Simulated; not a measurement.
# LaB6, r2SCAN: a self-consistent calculation at fixed positions

Program: an electronic-structure code (development build), plane waves with its own PAW datasets. The cell is strained, with displaced atoms. It was generated, and needn't be a real material.

## Input

Lengths are in Å, energies in eV and positions fractional. Keys for the starting density, mixing and convergence are left out.

```yaml
crystal:
  lattice:
    - [4.092533, 0.069722, 0.079768]
    - [0.069722, 4.026098, 0.040007]
    - [0.079768, 0.040007, 4.072655]
  atoms:
    - { symbol: La, position: [0.993577, 0.013377, 0.997661] }
    - { symbol: B, position: [0.226959, 0.507267, 0.480232] }
    - { symbol: B, position: [0.509167, 0.16288, 0.479013] }
    - { symbol: B, position: [0.79504, 0.539532, 0.477424] }
    - { symbol: B, position: [0.491694, 0.795541, 0.517525] }
    - { symbol: B, position: [0.511723, 0.510326, 0.209911] }
    - { symbol: B, position: [0.513818, 0.508316, 0.824901] }
kpoints:
  mp_grid: { grid: [5, 5, 5], shift: [0.5, 0.5, 0.5] }
magnetization:
  spin_polarized: false
scf:
  occupations: { method: fermi_dirac, width: 0.048 }
  lower_state_search: "off"
hamiltonian:
  pseudopotentials: { kind: paw }
  xc: r2scan
basis:
  ecutwfc: 500
```

## Result

- Free energy: -7206.4809 eV per cell, -1029.4973 eV per atom (its zero depends on the PAW datasets)
- Energy extrapolated to zero smearing: -7206.4751 eV per cell
- Valence electrons: 29
- k-points at the start of the run: 63
- Spin: not polarised

Electrons near each atom are the smooth valence density's integral over a sphere (radii in Å: La 1.40, B 1.15). The spheres may overlap, only waves up to 11 Å⁻¹ are summed, and the values aren't ionic charges.

| Atom | Electrons |
|---|---|
| La 1 | 8.26 |
| B 2 | 3.74 |
| B 3 | 3.57 |
| B 4 | 3.67 |
| B 5 | 4.20 |
| B 6 | 4.07 |
| B 7 | 3.55 |

Long-wave Fourier components of the smooth valence density, as its integral over the cell times exp(-iG·r), in electrons:

| h k l | d, Å | Re | Im |
|---|---|---|---|
| 1 0 0 | 4.088 | -1.16 | 0.52 |
| 0 0 1 | 4.070 | -0.54 | -0.67 |
| 0 1 0 | 4.024 | -0.36 | 0.56 |
| 1 0 1 | 2.942 | 5.09 | 0.45 |
| 1 1 0 | 2.917 | 4.71 | -0.55 |
| 0 1 1 | 2.889 | 4.07 | -0.34 |
| 0 1 -1 | 2.835 | 4.29 | -1.37 |
| 1 0 -1 | 2.830 | 4.65 | 0.15 |
| 1 -1 0 | 2.821 | 4.62 | 0.58 |
| 1 1 1 | 2.419 | 4.87 | -0.17 |
| 1 -1 1 | 2.333 | 3.81 | 0.06 |
| 1 1 -1 | 2.326 | 3.96 | -0.18 |
| 1 -1 -1 | 2.304 | 4.05 | 0.12 |
| 2 0 0 | 2.044 | 2.83 | 0.09 |

This state isn't known to be the ground state.
